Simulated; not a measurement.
# YKS2, LDA: a self-consistent calculation at fixed positions

Program: an electronic-structure code (development build), plane waves with its own PAW datasets. The cell is a slab in vacuum. It was generated, and needn't be a real material.

## Input

Lengths are in Å, energies in eV and positions fractional. Keys for the starting density, mixing and convergence are left out.

```yaml
crystal:
  lattice:
    - [3.96106, 0.0, 0.0]
    - [2.20788, -7.416649, 0.0]
    - [0.0, 0.0, 18.10963372]
  atoms:
    - { symbol: "Y", position: [0.958397, 0.575497, 0.57628408] }
    - { symbol: K, position: [0.129018, 0.028785, 0.46561912] }
    - { symbol: S, position: [0.504739, 0.376119, 0.51675591] }
    - { symbol: S, position: [0.782325, 0.758806, 0.42371592] }
kpoints:
  mp_grid: { grid: [5, 3, 1], shift: [0.0, 0.5, 0.0] }
magnetization:
  spin_polarized: false
scf:
  occupations: { method: fermi_dirac }
hamiltonian:
  pseudopotentials: { kind: paw }
  xc: lda
basis:
  ecutwfc: 420
efield:
  axis: 3
  dipole_correction: true
```

## Result

- Free energy: -6982.1809 eV per cell, -1745.5452 eV per atom (its zero depends on the PAW datasets)
- Energy extrapolated to zero smearing: -6982.1284 eV per cell
- Valence electrons: 32
- k-points at the start of the run: 8
- Spin: not polarised

Electrons near each atom are the smooth valence density's integral over a sphere (radii in Å: Y 1.40, K 1.40, S 1.32). The spheres may overlap, only waves up to 11 Å⁻¹ are summed, and the values aren't ionic charges.

| Atom | Electrons |
|---|---|
| Y 1 | 8.78 |
| K 2 | 7.86 |
| S 3 | 5.21 |
| S 4 | 5.00 |

Long-wave Fourier components of the smooth valence density, as its integral over the cell times exp(-iG·r), in electrons:

| h k l | d, Å | Re | Im |
|---|---|---|---|
| 0 0 1 | 18.110 | -29.2 | 0.81 |
| 0 0 2 | 9.055 | 21.8 | -1.05 |
| 0 1 0 | 7.417 | -4.10 | 4.44 |
| 0 1 1 | 6.863 | 4.01 | -9.10 |
| 0 1 -1 | 6.863 | 2.48 | 2.46 |
| 0 0 3 | 6.037 | -12.7 | 0.63 |
| 0 1 2 | 5.738 | -2.36 | 10.6 |
| 0 1 -2 | 5.738 | 0.18 | -9.53 |
| 0 1 3 | 4.682 | -0.11 | -9.24 |
| 0 1 -3 | 4.682 | -2.78 | 14.7 |
| 0 0 4 | 4.527 | 4.51 | 0.26 |
| 0 1 4 | 3.864 | 2.45 | 6.41 |
| 0 1 -4 | 3.864 | 4.46 | -16.7 |
| 1 1 0 | 3.855 | -3.92 | -0.12 |

This state isn't known to be the ground state.
